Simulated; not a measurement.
# Br6Sc2, r2SCAN: a self-consistent calculation at fixed positions

Program: an electronic-structure code (development build), plane waves with its own PAW datasets. The cell is a known structure type with other elements put in, then strained and with its atoms displaced. It was generated, and needn't be a real material.

## Input

Lengths are in Å, energies in eV and positions fractional. Keys for the starting density, mixing and convergence are left out.

```yaml
crystal:
  lattice:
    - [3.741457, 6.596961, -0.089906]
    - [-3.840782, 6.654306, 0.159219]
    - [-0.138835, 0.022301, 4.19429]
  atoms:
    - { symbol: Br, position: [0.295231, 0.081796, 0.200402] }
    - { symbol: Br, position: [0.934074, 0.390039, 0.777508] }
    - { symbol: Br, position: [0.63783, 0.251843, 0.265229] }
    - { symbol: Br, position: [0.674985, 0.938293, 0.717224] }
    - { symbol: Br, position: [0.123094, 0.595906, 0.169455] }
    - { symbol: Br, position: [0.436612, 0.680402, 0.743416] }
    - { symbol: Sc, position: [0.6287, 0.615236, 0.256765] }
    - { symbol: Sc, position: [0.327776, 0.363808, 0.696569] }
kpoints:
  mp_grid: { grid: [3, 3, 4], shift: [0.5, 0.0, 0.5] }
magnetization:
  spin_polarized: false
scf:
  occupations: { method: fermi_dirac }
  lower_state_search: "off"
hamiltonian:
  pseudopotentials: { kind: paw }
  xc: r2scan
basis:
  ecutwfc: 500
```

## Result

- Free energy: -21049.7692 eV per cell, -2631.2211 eV per atom (its zero depends on the PAW datasets)
- Energy extrapolated to zero smearing: -21049.7688 eV per cell
- Valence electrons: 64
- k-points at the start of the run: 18
- Spin: not polarised

Electrons near each atom are the smooth valence density's integral over a sphere (radii in Å: Br 1.40, Sc 1.40). The spheres may overlap, only waves up to 11 Å⁻¹ are summed, and the values aren't ionic charges.

| Atom | Electrons |
|---|---|
| Br 1 | 6.10 |
| Br 2 | 6.13 |
| Br 3 | 6.14 |
| Br 4 | 6.10 |
| Br 5 | 6.17 |
| Br 6 | 6.30 |
| Sc 7 | 9.40 |
| Sc 8 | 9.24 |

Long-wave Fourier components of the smooth valence density, as its integral over the cell times exp(-iG·r), in electrons:

| h k l | d, Å | Re | Im |
|---|---|---|---|
| 1 1 0 | 6.625 | -6.61 | -0.53 |
| 0 1 0 | 6.614 | -14.3 | -2.57 |
| 1 0 0 | 6.532 | -14.6 | -1.38 |
| 0 0 1 | 4.187 | -0.12 | 0.21 |
| 1 2 0 | 3.839 | 4.78 | 4.35 |
| 2 1 0 | 3.791 | 3.82 | 5.40 |
| 1 -1 0 | 3.785 | 4.40 | 4.24 |
| 0 1 1 | 3.642 | 3.59 | 1.09 |
| 1 0 -1 | 3.611 | -0.90 | -2.36 |
| 1 1 1 | 3.555 | -7.08 | -6.08 |
| 1 1 -1 | 3.524 | 6.17 | 1.99 |
| 1 0 1 | 3.445 | 7.99 | -0.03 |
| 0 1 -1 | 3.442 | -3.39 | 1.90 |
| 2 2 0 | 3.312 | -15.2 | -3.65 |

This state isn't known to be the ground state.
